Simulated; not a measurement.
# ZnCl2Hg2H4Pt, r2SCAN: a self-consistent calculation at fixed positions

Program: an electronic-structure code (development build), plane waves with its own PAW datasets. The cell is a crystal's, with a point defect. It was generated, and needn't be a real material.

## Input

Lengths are in Å, energies in eV and positions fractional. Keys for the starting density, mixing and convergence are left out.

```yaml
crystal:
  lattice:
    - [4.164058, 4.831485, 0.084484]
    - [4.228237, -4.886949, 0.024986]
    - [0.592045, -0.029347, -4.065928]
  atoms:
    - { symbol: Zn, position: [0.993889, 0.005334, 0.993652] }
    - { symbol: Cl, position: [0.253207, 0.251338, 0.408209] }
    - { symbol: Cl, position: [0.748694, 0.76158, 0.583847] }
    - { symbol: Hg, position: [0.23956, 0.76576, 0.018872] }
    - { symbol: Hg, position: [0.775483, 0.235762, 0.993022] }
    - { symbol: H, position: [0.399175, 0.76029, 0.876621] }
    - { symbol: H, position: [0.23425, 0.606304, 0.167146] }
    - { symbol: H, position: [0.622074, 0.234274, 0.132966] }
    - { symbol: H, position: [0.785018, 0.388902, 0.842168] }
    - { symbol: Pt, position: [0.498724, 0.479403, 0.144444] }
kpoints:
  mp_grid: { grid: [3, 3, 5], shift: [0.5, 0.0, 0.0] }
magnetization:
  spin_polarized: false
scf:
  occupations: { method: fermi_dirac, width: 0.1121 }
  lower_state_search: "off"
hamiltonian:
  pseudopotentials: { kind: paw }
  xc: r2scan
basis:
  ecutwfc: 500
```

## Result

- Free energy: -45720.8209 eV per cell, -4572.0821 eV per atom (its zero depends on the PAW datasets)
- Energy extrapolated to zero smearing: -45720.7698 eV per cell
- Valence electrons: 88
- k-points at the start of the run: 23
- Spin: not polarised

Electrons near each atom are the smooth valence density's integral over a sphere (radii in Å: Zn 1.40, Cl 1.28, Hg 1.40, H 0.66, Pt 1.40). The spheres may overlap, only waves up to 11 Å⁻¹ are summed, and the values aren't ionic charges.

| Atom | Electrons |
|---|---|
| Zn 1 | 11.69 |
| Cl 2 | 6.39 |
| Cl 3 | 6.12 |
| Hg 4 | 19.69 |
| Hg 5 | 19.88 |
| H 6 | 1.52 |
| H 7 | 1.55 |
| H 8 | 1.77 |
| H 9 | 1.66 |
| Pt 10 | 17.15 |

Long-wave Fourier components of the smooth valence density, as its integral over the cell times exp(-iG·r), in electrons:

| h k l | d, Å | Re | Im |
|---|---|---|---|
| 0 1 0 | 6.356 | -2.42 | -2.46 |
| 1 0 0 | 6.285 | -2.29 | 0.21 |
| 1 -1 0 | 4.859 | 1.38 | 0.86 |
| 1 1 0 | 4.160 | 45.7 | 0.73 |
| 0 0 1 | 4.073 | 41.7 | -11.5 |
| 0 1 1 | 3.612 | -0.27 | 8.63 |
| 1 0 1 | 3.569 | -3.22 | 10.3 |
| 1 0 -1 | 3.284 | 10.9 | -9.58 |
| 0 1 -1 | 3.272 | 6.85 | -11.0 |
| 0 2 0 | 3.178 | -14.3 | 3.29 |
| 2 0 0 | 3.142 | -13.5 | 3.53 |
| 1 -1 -1 | 3.141 | -15.4 | 8.38 |
| 1 1 1 | 3.122 | 51.2 | -10.0 |
| 1 -1 1 | 3.102 | -18.3 | -6.83 |

This state isn't known to be the ground state.
